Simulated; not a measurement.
# Sr4Fe2F2O6, PBE: a self-consistent calculation at fixed positions

Program: an electronic-structure code (development build), plane waves with its own PAW datasets. The cell is strained, with displaced atoms. It was generated, and needn't be a real material.

## Input

Lengths are in Å, energies in eV and positions fractional. Keys for the starting density, mixing and convergence are left out.

```yaml
crystal:
  lattice:
    - [3.86803, -0.030389, -0.097601]
    - [-0.030389, 3.933994, 0.020593]
    - [-0.332573, 0.07017, 12.812912]
  atoms:
    - { symbol: Sr, position: [0.253828, 0.252961, 0.119952] }
    - { symbol: Sr, position: [0.746195, 0.748518, 0.877815] }
    - { symbol: Sr, position: [0.244258, 0.246178, 0.39375] }
    - { symbol: Sr, position: [0.738277, 0.747675, 0.605082] }
    - { symbol: Fe, position: [0.738513, 0.73954, 0.273718] }
    - { symbol: Fe, position: [0.248615, 0.247968, 0.726724] }
    - { symbol: F, position: [0.755335, 0.743927, 0.065811] }
    - { symbol: F, position: [0.251035, 0.25297, 0.930479] }
    - { symbol: O, position: [0.247557, 0.751457, 0.245832] }
    - { symbol: O, position: [0.748751, 0.246339, 0.244509] }
    - { symbol: O, position: [0.746924, 0.240532, 0.752423] }
    - { symbol: O, position: [0.257804, 0.75599, 0.752395] }
    - { symbol: O, position: [0.757988, 0.755445, 0.418024] }
    - { symbol: O, position: [0.255403, 0.253254, 0.579533] }
kpoints:
  mp_grid: { grid: [5, 5, 2], shift: [0.0, 0.5, 0.0] }
magnetization:
  spin_polarized: false
scf:
  occupations: { method: fermi_dirac }
  lower_state_search: "off"
hamiltonian:
  pseudopotentials: { kind: paw }
  xc: pbe
basis:
  ecutwfc: 420
```

## Result

- Free energy: -28172.2104 eV per cell, -2012.3007 eV per atom (its zero depends on the PAW datasets)
- Energy extrapolated to zero smearing: -28172.0186 eV per cell
- Valence electrons: 122
- k-points at the start of the run: 26
- Spin: not polarised

Electrons near each atom are the smooth valence density's integral over a sphere (radii in Å: Sr 1.40, Fe 1.40, F 0.96, O 0.95). The spheres may overlap, only waves up to 11 Å⁻¹ are summed, and the values aren't ionic charges.

| Atom | Electrons |
|---|---|
| Sr 1 | 8.11 |
| Sr 2 | 8.11 |
| Sr 3 | 8.12 |
| Sr 4 | 8.11 |
| Fe 5 | 16.38 |
| Fe 6 | 16.33 |
| F 7 | 6.69 |
| F 8 | 6.69 |
| O 9 | 5.67 |
| O 10 | 5.66 |
| O 11 | 5.67 |
| O 12 | 5.67 |
| O 13 | 5.64 |
| O 14 | 5.63 |

Long-wave Fourier components of the smooth valence density, as its integral over the cell times exp(-iG·r), in electrons:

| h k l | d, Å | Re | Im |
|---|---|---|---|
| 0 0 1 | 12.800 | -3.07 | 0.12 |
| 0 0 2 | 6.400 | -31.3 | 0.06 |
| 0 0 3 | 4.267 | 9.82 | -0.07 |
| 0 1 0 | 3.933 | -0.41 | -0.03 |
| 1 0 0 | 3.864 | -1.37 | -0.05 |
| 0 1 1 | 3.771 | 19.0 | 1.06 |
| 1 0 -1 | 3.752 | -19.3 | 0.13 |
| 0 1 -1 | 3.749 | -19.8 | -1.16 |
| 1 0 1 | 3.648 | 19.6 | -0.04 |
| 1 0 -2 | 3.385 | 7.90 | -0.40 |
| 0 1 2 | 3.366 | -7.13 | 0.31 |
| 0 1 -2 | 3.336 | 6.67 | -0.24 |
| 1 0 2 | 3.236 | -5.51 | 0.46 |
| 0 0 4 | 3.200 | 13.7 | -0.16 |

This state isn't known to be the ground state.
